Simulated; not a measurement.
# Ca2N10RbTa3, PBE: a self-consistent calculation at fixed positions

Program: an electronic-structure code (development build), plane waves with its own PAW datasets. The cell is a known structure type with other elements put in, then strained and with its atoms displaced. It was generated, and needn't be a real material.

## Input

Lengths are in Å, energies in eV and positions fractional. Keys for the starting density, mixing and convergence are left out.

```yaml
crystal:
  lattice:
    - [4.022118, -0.027977, 0.022112]
    - [-0.027977, 3.96542, 0.007138]
    - [0.086241, 0.027838, 15.458514]
  atoms:
    - { symbol: Ca, position: [0.490306, 0.492647, 0.146111] }
    - { symbol: Ca, position: [0.492501, 0.500923, 0.855514] }
    - { symbol: "N", position: [0.001821, 0.014133, 0.401182] }
    - { symbol: "N", position: [0.001464, 0.006643, 0.594221] }
    - { symbol: "N", position: [0.003399, 0.493628, 0.257937] }
    - { symbol: "N", position: [0.492765, 0.002156, 0.263851] }
    - { symbol: "N", position: [0.0134, 0.507809, 0.73667] }
    - { symbol: "N", position: [0.504568, 0.991168, 0.731474] }
    - { symbol: "N", position: [0.998439, 0.498659, 0.001186] }
    - { symbol: "N", position: [0.505204, 0.013238, 0.99847] }
    - { symbol: "N", position: [0.994157, 0.014692, 0.121393] }
    - { symbol: "N", position: [0.989252, 0.994975, 0.875653] }
    - { symbol: Rb, position: [0.498872, 0.49183, 0.501042] }
    - { symbol: Ta, position: [0.991826, 0.002482, 0.999403] }
    - { symbol: Ta, position: [0.994627, 0.990283, 0.279314] }
    - { symbol: Ta, position: [0.990721, 0.995934, 0.715857] }
kpoints:
  mp_grid: { grid: [5, 5, 2], shift: [0.0, 0.5, 0.5] }
magnetization:
  spin_polarized: false
scf:
  occupations: { method: fermi_dirac }
  lower_state_search: "off"
hamiltonian:
  pseudopotentials: { kind: paw }
  xc: pbe
basis:
  ecutwfc: 420
```

## Result

- Free energy: -40535.6092 eV per cell, -2533.4756 eV per atom (its zero depends on the PAW datasets)
- Energy extrapolated to zero smearing: -40535.3512 eV per cell
- Valence electrons: 118
- k-points at the start of the run: 25
- Spin: not polarised

Electrons near each atom are the smooth valence density's integral over a sphere (radii in Å: Ca 1.40, N 1.02, Rb 1.40, Ta 1.40). The spheres may overlap, only waves up to 11 Å⁻¹ are summed, and the values aren't ionic charges.

| Atom | Electrons |
|---|---|
| Ca 1 | 8.37 |
| Ca 2 | 8.35 |
| N 3 | 4.61 |
| N 4 | 4.63 |
| N 5 | 4.82 |
| N 6 | 4.79 |
| N 7 | 4.80 |
| N 8 | 4.78 |
| N 9 | 4.84 |
| N 10 | 4.81 |
| N 11 | 4.75 |
| N 12 | 4.72 |
| Rb 13 | 7.44 |
| Ta 14 | 12.51 |
| Ta 15 | 12.04 |
| Ta 16 | 12.07 |

Long-wave Fourier components of the smooth valence density, as its integral over the cell times exp(-iG·r), in electrons:

| h k l | d, Å | Re | Im |
|---|---|---|---|
| 0 0 1 | 15.458 | 17.9 | -0.10 |
| 0 0 2 | 7.729 | -12.0 | -1.08 |
| 0 0 3 | 5.153 | 9.68 | 1.14 |
| 1 0 0 | 4.022 | 22.6 | 0.46 |
| 0 1 0 | 3.965 | 22.3 | -0.92 |
| 1 0 1 | 3.903 | 1.26 | 0.31 |
| 1 0 -1 | 3.882 | 2.11 | 0.59 |
| 0 0 4 | 3.864 | 22.6 | 1.28 |
| 0 1 1 | 3.844 | 0.03 | -0.25 |
| 0 1 -1 | 3.837 | 2.20 | -0.34 |
| 1 0 2 | 3.584 | -5.59 | 0.06 |
| 1 0 -2 | 3.551 | -5.35 | 0.92 |
| 0 1 2 | 3.533 | -5.83 | -1.76 |
| 0 1 -2 | 3.523 | -4.61 | -1.56 |

This state isn't known to be the ground state.
